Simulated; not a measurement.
# Lu2Pt2Si4, a composed functional: a self-consistent calculation at fixed positions

Program: an electronic-structure code (development build), plane waves with its own PAW datasets. The cell is a known structure type with other elements put in, at an estimated volume, with no exact symmetry. It was generated, and needn't be a real material.

## Input

Lengths are in Å, energies in eV and positions fractional. Keys for the starting density, mixing and convergence are left out.

```yaml
crystal:
  lattice:
    - [4.0644312, -0.05782554, 0.04107836]
    - [2.14494081, -7.99382078, 0.1103764]
    - [-0.0405993, 0.04554694, -4.05018634]
  atoms:
    - { symbol: Lu, position: [0.112963, 0.789061, 0.752314] }
    - { symbol: Lu, position: [0.889138, 0.219505, 0.253974] }
    - { symbol: Pt, position: [0.263538, 0.374625, 0.723223] }
    - { symbol: Pt, position: [0.669405, 0.625569, 0.228673] }
    - { symbol: Si, position: [0.724243, 0.512965, 0.758533] }
    - { symbol: Si, position: [0.302575, 0.482657, 0.274006] }
    - { symbol: Si, position: [0.466846, 0.105558, 0.730432] }
    - { symbol: Si, position: [0.561039, 0.924901, 0.245394] }
kpoints:
  mp_grid: { grid: [5, 3, 5], shift: [0.0, 0.5, 0.5] }
magnetization:
  spin_polarized: false
scf:
  occupations: { method: fermi_dirac }
  lower_state_search: "off"
hamiltonian:
  pseudopotentials: { kind: paw }
  xc: { exchange: { pbe: 0.46, slater: 0.54 }, correlation: pbe }
basis:
  ecutwfc: 420
```

## Result

- Free energy: -56223.0966 eV per cell, -7027.8871 eV per atom (its zero depends on the PAW datasets)
- Energy extrapolated to zero smearing: -56223.0574 eV per cell
- Valence electrons: 102
- k-points at the start of the run: 38
- Spin: not polarised

Electrons near each atom are the smooth valence density's integral over a sphere (radii in Å: Lu 1.40, Pt 1.40, Si 1.40). The spheres may overlap, only waves up to 11 Å⁻¹ are summed, and the values aren't ionic charges.

| Atom | Electrons |
|---|---|
| Lu 1 | 22.89 |
| Lu 2 | 22.99 |
| Pt 3 | 17.97 |
| Pt 4 | 17.82 |
| Si 5 | 4.83 |
| Si 6 | 4.84 |
| Si 7 | 3.84 |
| Si 8 | 3.51 |

Long-wave Fourier components of the smooth valence density, as its integral over the cell times exp(-iG·r), in electrons:

| h k l | d, Å | Re | Im |
|---|---|---|---|
| 0 1 0 | 7.961 | -14.3 | -0.90 |
| 0 0 1 | 4.049 | -1.06 | -0.09 |
| 0 2 0 | 3.981 | -30.4 | 1.69 |
| 1 1 0 | 3.963 | 16.0 | -3.08 |
| 1 0 0 | 3.910 | 17.9 | -1.40 |
| 0 1 -1 | 3.642 | 18.2 | 2.84 |
| 0 1 1 | 3.577 | -17.5 | 4.45 |
| 1 2 0 | 3.271 | 5.02 | 6.13 |
| 1 -1 0 | 3.183 | 2.44 | 3.85 |
| 0 2 -1 | 2.870 | 32.6 | -3.27 |
| 1 1 -1 | 2.868 | 37.1 | 0.63 |
| 1 0 -1 | 2.832 | -39.6 | -1.30 |
| 0 2 1 | 2.808 | -32.0 | -2.30 |
| 1 1 1 | 2.798 | -35.1 | -5.57 |

This state isn't known to be the ground state.
